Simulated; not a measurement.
# S2Ge2Br2, r2SCAN: a self-consistent calculation at fixed positions

Program: an electronic-structure code (development build), plane waves with its own PAW datasets. The cell is a known structure type with other elements put in, at an estimated volume. It was generated, and needn't be a real material.

## Input

Lengths are in Å, energies in eV and positions fractional. Keys for the starting density, mixing and convergence are left out.

```yaml
crystal:
  lattice:
    - [0.0, 4.06039, 0.0]
    - [4.06039, 0.0, 0.0]
    - [2.030195, 2.030195, -8.703364]
  atoms:
    - { symbol: S, position: [0.123, 0.123, 0.754] }
    - { symbol: S, position: [0.877, 0.877, 0.246] }
    - { symbol: Ge, position: [0.5, 0.0, 0.0] }
    - { symbol: Ge, position: [0.0, 0.5, 0.0] }
    - { symbol: Br, position: [0.3123, 0.3123, 0.3754] }
    - { symbol: Br, position: [0.6877, 0.6877, 0.6246] }
kpoints:
  mp_grid: { grid: [5, 5, 2], shift: [0.5, 0.5, 0.0] }
magnetization:
  spin_polarized: false
scf:
  occupations: { method: gaussian, width: 0.0143 }
  lower_state_search: "off"
hamiltonian:
  pseudopotentials: { kind: paw }
  xc: r2scan
basis:
  ecutwfc: 500
```

## Result

- Free energy: -15999.6099 eV per cell, -2666.6016 eV per atom (its zero depends on the PAW datasets)
- Energy extrapolated to zero smearing: -15999.6096 eV per cell
- Valence electrons: 54
- k-points at the start of the run: 18
- Spin: not polarised

Electrons near each atom are the smooth valence density's integral over a sphere (radii in Å: S 1.32, Ge 1.40, Br 1.40). The spheres may overlap, only waves up to 11 Å⁻¹ are summed, and the values aren't ionic charges.

| Atom | Electrons |
|---|---|
| S 1 | 4.88 |
| S 2 | 4.88 |
| Ge 3 | 12.42 |
| Ge 4 | 12.42 |
| Br 5 | 5.87 |
| Br 6 | 5.87 |

Long-wave Fourier components of the smooth valence density, as its integral over the cell times exp(-iG·r), in electrons:

| h k l | d, Å | Re | Im |
|---|---|---|---|
| 0 0 1 | 8.703 | 17.6 | 0.00 |
| 0 0 2 | 4.352 | 14.7 | 0.00 |
| 0 1 0 | 3.954 | 2.02 | 0.00 |
| 0 1 1 | 3.954 | 2.02 | 0.00 |
| 1 0 0 | 3.954 | 2.02 | 0.00 |
| 1 0 1 | 3.954 | 2.02 | 0.00 |
| 0 1 2 | 3.327 | 2.23 | 0.00 |
| 0 1 -1 | 3.327 | 2.23 | 0.00 |
| 1 0 2 | 3.327 | 2.23 | 0.00 |
| 1 0 -1 | 3.327 | 2.23 | 0.00 |
| 0 0 3 | 2.901 | 22.1 | 0.00 |
| 1 1 1 | 2.871 | -8.80 | 0.00 |
| 1 -1 0 | 2.871 | -8.78 | 0.00 |
| 1 1 0 | 2.727 | -21.1 | 0.00 |

This state isn't known to be the ground state.
